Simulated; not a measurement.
# Ti5S8K, r2SCAN: a self-consistent calculation at fixed positions

Program: an electronic-structure code (development build), plane waves with its own PAW datasets. The cell is a known structure type with other elements put in, at an estimated volume. It was generated, and needn't be a real material.

## Input

Lengths are in Å, energies in eV and positions fractional. Keys for the starting density, mixing and convergence are left out.

```yaml
crystal:
  lattice:
    - [0.0, 3.418341, 0.0]
    - [8.954137, -1.70917, 0.0]
    - [2.120699, 0.0, -8.424206]
  atoms:
    - { symbol: Ti, position: [0.154, 0.308, 0.5061] }
    - { symbol: Ti, position: [0.846, 0.692, 0.4939] }
    - { symbol: Ti, position: [0.7919, 0.5838, 0.849] }
    - { symbol: Ti, position: [0.2081, 0.4162, 0.151] }
    - { symbol: S, position: [0.6606, 0.3212, 0.9993] }
    - { symbol: S, position: [0.3394, 0.6788, 0.0007] }
    - { symbol: S, position: [0.9268, 0.8536, 0.6767] }
    - { symbol: S, position: [0.0732, 0.1464, 0.3233] }
    - { symbol: Ti, position: [0.5, 0.0, 0.5] }
    - { symbol: S, position: [0.2584, 0.5168, 0.6618] }
    - { symbol: S, position: [0.7416, 0.4832, 0.3382] }
    - { symbol: S, position: [0.586, 0.172, 0.6838] }
    - { symbol: S, position: [0.414, 0.828, 0.3162] }
    - { symbol: K, position: [0.0, 0.0, 0.0] }
kpoints:
  mp_grid: { grid: [5, 2, 2], shift: [0.5, 0.5, 0.0] }
magnetization:
  spin_polarized: false
scf:
  occupations: { method: gaussian, width: 0.2209 }
  lower_state_search: "off"
hamiltonian:
  pseudopotentials: { kind: paw }
  xc: r2scan
basis:
  ecutwfc: 500
```

## Result

- Free energy: -21334.0489 eV per cell, -1523.8606 eV per atom (its zero depends on the PAW datasets)
- Energy extrapolated to zero smearing: -21333.9559 eV per cell
- Valence electrons: 117
- k-points at the start of the run: 10
- Spin: not polarised

Electrons near each atom are the smooth valence density's integral over a sphere (radii in Å: Ti 1.40, S 1.32, K 1.40). The spheres may overlap, only waves up to 11 Å⁻¹ are summed, and the values aren't ionic charges.

| Atom | Electrons |
|---|---|
| Ti 1 | 11.02 |
| Ti 2 | 11.02 |
| Ti 3 | 11.03 |
| Ti 4 | 11.03 |
| S 5 | 5.46 |
| S 6 | 5.46 |
| S 7 | 5.53 |
| S 8 | 5.53 |
| Ti 9 | 11.04 |
| S 10 | 5.51 |
| S 11 | 5.51 |
| S 12 | 5.45 |
| S 13 | 5.45 |
| K 14 | 7.83 |

Long-wave Fourier components of the smooth valence density, as its integral over the cell times exp(-iG·r), in electrons:

| h k l | d, Å | Re | Im |
|---|---|---|---|
| 0 1 0 | 8.683 | -11.7 | 0.00 |
| 0 0 1 | 8.424 | -16.2 | 0.00 |
| 0 1 1 | 6.954 | -17.7 | 0.00 |
| 0 1 -1 | 5.421 | -2.04 | 0.00 |
| 0 2 0 | 4.342 | 6.97 | 0.00 |
| 0 2 1 | 4.312 | 22.7 | 0.00 |
| 0 1 2 | 4.215 | -0.63 | 0.00 |
| 0 0 2 | 4.212 | 21.6 | 0.00 |
| 0 2 -1 | 3.525 | -2.43 | 0.00 |
| 0 2 2 | 3.477 | 9.40 | 0.00 |
| 0 1 -2 | 3.471 | 16.2 | 0.00 |
| 1 0 0 | 3.354 | 7.20 | 0.00 |
| 1 -1 0 | 3.354 | 7.19 | 0.00 |
| 1 -1 -1 | 3.168 | -8.15 | 0.00 |

This state isn't known to be the ground state.
